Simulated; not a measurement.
# S4Cs2B3, a composed functional: a self-consistent calculation at fixed positions

Program: an electronic-structure code (development build), plane waves with its own PAW datasets. The cell is a known structure type with other elements put in, at an estimated volume. It was generated, and needn't be a real material.

## Input

Lengths are in Å, energies in eV and positions fractional. Keys for the starting density, mixing and convergence are left out.

```yaml
crystal:
  lattice:
    - [3.006085, 0.0, 5.087067]
    - [3.007283, -6.719061, 0.0]
    - [3.008481, 0.0, -5.087067]
  atoms:
    - { symbol: S, position: [0.557, 0.214, 0.22] }
    - { symbol: S, position: [0.229, 0.214, 0.566] }
    - { symbol: S, position: [0.443, 0.786, 0.78] }
    - { symbol: S, position: [0.771, 0.786, 0.434] }
    - { symbol: Cs, position: [0.163, 0.674, 0.163] }
    - { symbol: Cs, position: [0.837, 0.326, 0.837] }
    - { symbol: B, position: [0.5, 0.0, 0.5] }
    - { symbol: B, position: [0.0, 0.0, 0.5] }
    - { symbol: B, position: [0.5, 0.0, 0.0] }
kpoints:
  mp_grid: { grid: [2, 2, 2], shift: [0, 0, 0] }
magnetization:
  spin_polarized: false
scf:
  occupations: { method: methfessel_paxton, width: 0.0165 }
hamiltonian:
  pseudopotentials: { kind: paw }
  xc:
    exchange: pbe
    correlation: pbe
    exx: { coeff: 0.15, omega: 0.196 }
basis:
  ecutwfc: 420
```

## Result

The hybrid ran on the mesh above. Its free energy and density were then corrected to a 4×3×4 mesh, by adding the change that a PBE run showed between the two meshes.

- Free energy: -15419.9919 eV per cell, -1713.3324 eV per atom (its zero depends on the PAW datasets)
- Valence electrons: 51
- k-points at the start of the run: 6
- Spin: not polarised

Electrons near each atom are the smooth valence density's integral over a sphere (radii in Å: S 1.32, Cs 1.40, B 1.15). The spheres may overlap, only waves up to 11 Å⁻¹ are summed, and the values aren't ionic charges.

| Atom | Electrons |
|---|---|
| S 1 | 5.28 |
| S 2 | 5.28 |
| S 3 | 5.28 |
| S 4 | 5.28 |
| Cs 5 | 6.72 |
| Cs 6 | 6.72 |
| B 7 | 2.34 |
| B 8 | 2.31 |
| B 9 | 2.35 |

Long-wave Fourier components of the smooth valence density, as its integral over the cell times exp(-iG·r), in electrons:

| h k l | d, Å | Re | Im |
|---|---|---|---|
| 0 1 0 | 6.719 | 5.73 | 0.00 |
| 1 0 -1 | 5.087 | 0.13 | 0.00 |
| 0 0 1 | 4.832 | -2.66 | 0.00 |
| 0 1 1 | 4.832 | -2.66 | 0.00 |
| 1 0 0 | 4.831 | -3.28 | 0.00 |
| 1 1 0 | 4.831 | -3.28 | 0.00 |
| 1 1 -1 | 4.056 | -7.91 | 0.00 |
| 1 -1 -1 | 4.056 | -7.91 | 0.00 |
| 0 1 -1 | 3.388 | -6.39 | 0.00 |
| 0 2 1 | 3.388 | -6.39 | 0.00 |
| 1 2 0 | 3.387 | -6.05 | 0.00 |
| 1 -1 0 | 3.387 | -6.05 | 0.00 |
| 0 2 0 | 3.360 | -10.9 | 0.00 |
| 1 1 1 | 3.007 | 15.2 | 0.00 |

This state isn't known to be the ground state.
